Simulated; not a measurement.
# CeH3V, PBE with spin-orbit coupling: a self-consistent calculation at fixed positions

Program: an electronic-structure code (development build), plane waves with its own PAW datasets. The cell is a known structure type with other elements put in, at an estimated volume. It was generated, and needn't be a real material.

## Input

Lengths are in Å, energies in eV and positions fractional. Keys for the starting density, mixing and convergence are left out.

```yaml
crystal:
  lattice:
    - [3.867473, 0.0, 0.0]
    - [0.0, 3.867473, 0.0]
    - [0.0, 0.0, 3.867473]
  atoms:
    - { symbol: Ce, position: [0.0, 0.0, 0.0], spin: 1, spin_axis: [-0.19074, 0.98106, 0.03367] }
    - { symbol: H, position: [0.5, 0.5, 0.0] }
    - { symbol: H, position: [0.0, 0.5, 0.5] }
    - { symbol: H, position: [0.5, 0.0, 0.5] }
    - { symbol: V, position: [0.5, 0.5, 0.5], spin: 2, spin_axis: [-0.19074, 0.98106, 0.03367] }
kpoints:
  mp_grid: { grid: [5, 5, 5], shift: [0.5, 0.5, 0.5] }
magnetization:
  noncollinear: true
  spin_orbit: true
scf:
  occupations: { method: fermi_dirac, width: 0.1183 }
hamiltonian:
  pseudopotentials: { kind: paw_fr }
  xc: pbe
basis:
  ecutwfc: 420
```

## Result

- Free energy: -9542.6890 eV per cell, -1908.5378 eV per atom (its zero depends on the PAW datasets)
- Energy extrapolated to zero smearing: -9542.5252 eV per cell
- Valence electrons: 28
- k-points at the start of the run: 63
- Spin: spinor wavefunctions
- Total spin moment of the cell: about (0.1, 0.0, 0.0) μB

Electrons near each atom are the smooth valence density's integral over a sphere (radii in Å: Ce 1.40, H 0.66, V 1.40). The spheres may overlap, only waves up to 11 Å⁻¹ are summed, and the values aren't ionic charges. The spin moments are the program's own, under a smooth weight round each atom that overlaps its neighbours', so an atom can show some of a neighbour's spin and they needn't add up to the total.

| Atom | Electrons | Spin moment (x, y, z), μB |
|---|---|---|
| Ce 1 | 9.31 | -0.45, -0.40, 0.42 |
| H 2 | 0.66 | 0.06, 0.05, -0.06 |
| H 3 | 0.66 | 0.06, 0.05, -0.06 |
| H 4 | 0.66 | 0.06, 0.05, -0.06 |
| V 5 | 12.18 | 0.54, 0.48, -0.51 |

Long-wave Fourier components of the smooth valence density, as its integral over the cell times exp(-iG·r), in electrons:

| h k l | d, Å | Re | Im |
|---|---|---|---|
| 0 0 1 | 3.868 | -4.06 | 0.00 |
| 0 1 0 | 3.868 | -4.06 | 0.00 |
| 1 0 0 | 3.868 | -4.06 | 0.00 |
| 0 1 1 | 2.735 | 11.0 | 0.00 |
| 0 1 -1 | 2.735 | 11.0 | 0.00 |
| 1 0 1 | 2.735 | 11.0 | 0.00 |
| 1 0 -1 | 2.735 | 11.0 | 0.00 |
| 1 1 0 | 2.735 | 11.0 | 0.00 |
| 1 -1 0 | 2.735 | 11.0 | 0.00 |
| 1 1 1 | 2.233 | -2.59 | 0.00 |
| 1 1 -1 | 2.233 | -2.59 | 0.00 |
| 1 -1 1 | 2.233 | -2.59 | 0.00 |
| 1 -1 -1 | 2.233 | -2.59 | 0.00 |
| 0 0 2 | 1.934 | 8.05 | 0.00 |

This state isn't known to be the ground state. An open f shell has many self-consistent states, and a run often ends in a higher one.
